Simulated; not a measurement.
# Cu2Cd4P3AsO16, PBE: a self-consistent calculation at fixed positions

Program: an electronic-structure code (development build), plane waves with its own PAW datasets. The cell is a crystal's, with a point defect. It was generated, and needn't be a real material.

## Input

Lengths are in Å, energies in eV and positions fractional. Keys for the starting density, mixing and convergence are left out.

```yaml
crystal:
  lattice:
    - [4.365704, -1.587857, -6.803143]
    - [1.985973, 5.113559, -0.075041]
    - [3.249356, -3.398286, 6.849506]
  atoms:
    - { symbol: Cu, position: [0.006845, 0.000746, 0.007921] }
    - { symbol: Cu, position: [0.496713, 0.500293, 0.488178] }
    - { symbol: Cd, position: [0.500806, 0.073886, 0.811257] }
    - { symbol: Cd, position: [0.006724, 0.604347, 0.305157] }
    - { symbol: Cd, position: [0.993146, 0.415251, 0.68769] }
    - { symbol: Cd, position: [0.504601, 0.907558, 0.193683] }
    - { symbol: P, position: [0.288326, 0.387795, 0.074583] }
    - { symbol: P, position: [0.801934, 0.910978, 0.592994] }
    - { symbol: P, position: [0.226303, 0.096167, 0.414698] }
    - { symbol: As, position: [0.691985, 0.622857, 0.917133] }
    - { symbol: O, position: [0.206672, 0.950959, 0.550174] }
    - { symbol: O, position: [0.724594, 0.469901, 0.067461] }
    - { symbol: O, position: [0.279185, 0.549836, 0.952843] }
    - { symbol: O, position: [0.759632, 0.054375, 0.447963] }
    - { symbol: O, position: [0.075024, 0.935895, 0.215068] }
    - { symbol: O, position: [0.568514, 0.402371, 0.731259] }
    - { symbol: O, position: [0.418807, 0.573845, 0.267718] }
    - { symbol: O, position: [0.93766, 0.071109, 0.754431] }
    - { symbol: O, position: [0.106406, 0.32512, 0.086183] }
    - { symbol: O, position: [0.617774, 0.84751, 0.609849] }
    - { symbol: O, position: [0.382643, 0.149067, 0.387471] }
    - { symbol: O, position: [0.885611, 0.698775, 0.886091] }
    - { symbol: O, position: [0.379383, 0.127388, 0.02673] }
    - { symbol: O, position: [0.858054, 0.645666, 0.524868] }
    - { symbol: O, position: [0.138345, 0.348055, 0.479649] }
    - { symbol: O, position: [0.626037, 0.842389, 0.992105] }
kpoints:
  mp_grid: { grid: [3, 4, 3], shift: [0.0, 0.0, 0.0] }
magnetization:
  spin_polarized: false
scf:
  occupations: { method: tetrahedron }
  lower_state_search: "off"
hamiltonian:
  pseudopotentials: { kind: paw }
  xc: pbe
total_charge: -2
basis:
  ecutwfc: 420
```

## Result

- Free energy: -62445.7035 eV per cell, -2401.7578 eV per atom (its zero depends on the PAW datasets)
- Valence electrons: 246
- k-points at the start of the run: 19
- Spin: not polarised

Electrons near each atom are the smooth valence density's integral over a sphere (radii in Å: Cu 1.40, Cd 1.40, P 1.39, As 1.40, O 0.95). The spheres may overlap, only waves up to 11 Å⁻¹ are summed, and the values aren't ionic charges.

| Atom | Electrons |
|---|---|
| Cu 1 | 20.10 |
| Cu 2 | 19.14 |
| Cd 3 | 18.73 |
| Cd 4 | 18.64 |
| Cd 5 | 18.73 |
| Cd 6 | 18.84 |
| P 7 | 9.06 |
| P 8 | 9.97 |
| P 9 | 9.25 |
| As 10 | 18.52 |
| O 11 | 5.80 |
| O 12 | 5.87 |
| O 13 | 5.92 |
| O 14 | 5.91 |
| O 15 | 5.91 |
| O 16 | 5.85 |
| O 17 | 5.88 |
| O 18 | 6.04 |
| O 19 | 5.90 |
| O 20 | 5.84 |
| O 21 | 6.03 |
| O 22 | 5.80 |
| O 23 | 5.86 |
| O 24 | 5.91 |
| O 25 | 5.82 |
| O 26 | 6.34 |

Long-wave Fourier components of the smooth valence density, as its integral over the cell times exp(-iG·r), in electrons:

| h k l | d, Å | Re | Im |
|---|---|---|---|
| 1 0 0 | 7.542 | -4.39 | 8.08 |
| 0 0 1 | 7.364 | 8.96 | 1.99 |
| 1 0 -1 | 6.812 | 26.7 | 6.13 |
| 0 1 0 | 5.291 | -1.95 | 10.5 |
| 0 1 -1 | 4.960 | 7.10 | 9.95 |
| 1 1 -1 | 4.563 | -8.77 | -5.20 |
| 1 -1 0 | 4.516 | 12.8 | -3.96 |
| 1 0 1 | 4.450 | -21.9 | 6.59 |
| 1 1 0 | 4.168 | -38.3 | -8.24 |
| 2 0 -1 | 4.088 | -3.22 | -4.09 |
| 1 0 -2 | 4.003 | 2.31 | 11.8 |
| 1 -1 -1 | 3.877 | 7.58 | -4.50 |
| 0 1 1 | 3.845 | 46.0 | 4.99 |
| 1 -1 1 | 3.822 | 9.18 | -0.77 |

This state isn't known to be the ground state.
